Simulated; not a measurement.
# YGe2Rh2, a composed functional: a self-consistent calculation at fixed positions

Program: an electronic-structure code (development build), plane waves with its own PAW datasets. The cell matches entry 1538025 of the Crystallography Open Database, at 1.008 times its volume per atom.

## Input

Lengths are in Å, energies in eV and positions fractional. Keys for the starting density, mixing and convergence are left out.

```yaml
crystal:
  lattice:
    - [0.0, 4.113845, 0.0]
    - [4.113845, 0.0, 0.0]
    - [2.056922, 2.056922, -5.116989]
  atoms:
    - { symbol: "Y", position: [0.0, 0.0, 0.0] }
    - { symbol: Ge, position: [0.378, 0.378, 0.244] }
    - { symbol: Ge, position: [0.622, 0.622, 0.756] }
    - { symbol: Rh, position: [0.75, 0.25, 0.5] }
    - { symbol: Rh, position: [0.25, 0.75, 0.5] }
kpoints:
  mp_grid: { grid: [5, 5, 4], shift: [0.0, 0.0, 0.5] }
magnetization:
  spin_polarized: false
scf:
  occupations: { method: cold, width: 0.0586 }
  lower_state_search: "off"
hamiltonian:
  pseudopotentials: { kind: paw }
  xc: { exchange: slater, correlation: none }
basis:
  ecutwfc: 420
```

## Result

- Free energy: -24253.5418 eV per cell, -4850.7084 eV per atom (its zero depends on the PAW datasets)
- Energy extrapolated to zero smearing: -24253.5419 eV per cell
- Valence electrons: 73
- k-points at the start of the run: 30
- Spin: not polarised

Electrons near each atom are the smooth valence density's integral over a sphere (radii in Å: Y 1.40, Ge 1.40, Rh 1.40). The spheres may overlap, only waves up to 11 Å⁻¹ are summed, and the values aren't ionic charges.

| Atom | Electrons |
|---|---|
| Y 1 | 8.86 |
| Ge 2 | 13.46 |
| Ge 3 | 13.46 |
| Rh 4 | 16.46 |
| Rh 5 | 16.46 |

Long-wave Fourier components of the smooth valence density, as its integral over the cell times exp(-iG·r), in electrons:

| h k l | d, Å | Re | Im |
|---|---|---|---|
| 0 0 1 | 5.117 | -19.7 | 0.00 |
| 0 1 0 | 3.817 | -9.07 | 0.00 |
| 0 1 1 | 3.817 | -9.07 | 0.00 |
| 1 0 0 | 3.817 | -9.07 | 0.00 |
| 1 0 1 | 3.817 | -9.07 | 0.00 |
| 1 1 1 | 2.909 | 3.14 | 0.00 |
| 1 -1 0 | 2.909 | 3.14 | 0.00 |
| 0 1 2 | 2.626 | 16.2 | 0.00 |
| 0 1 -1 | 2.626 | 16.2 | 0.00 |
| 1 0 2 | 2.626 | 16.2 | 0.00 |
| 1 0 -1 | 2.626 | 16.2 | 0.00 |
| 0 0 2 | 2.558 | 4.87 | 0.00 |
| 1 1 0 | 2.529 | 22.8 | 0.00 |
| 1 1 2 | 2.529 | 22.8 | 0.00 |

This state isn't known to be the ground state.
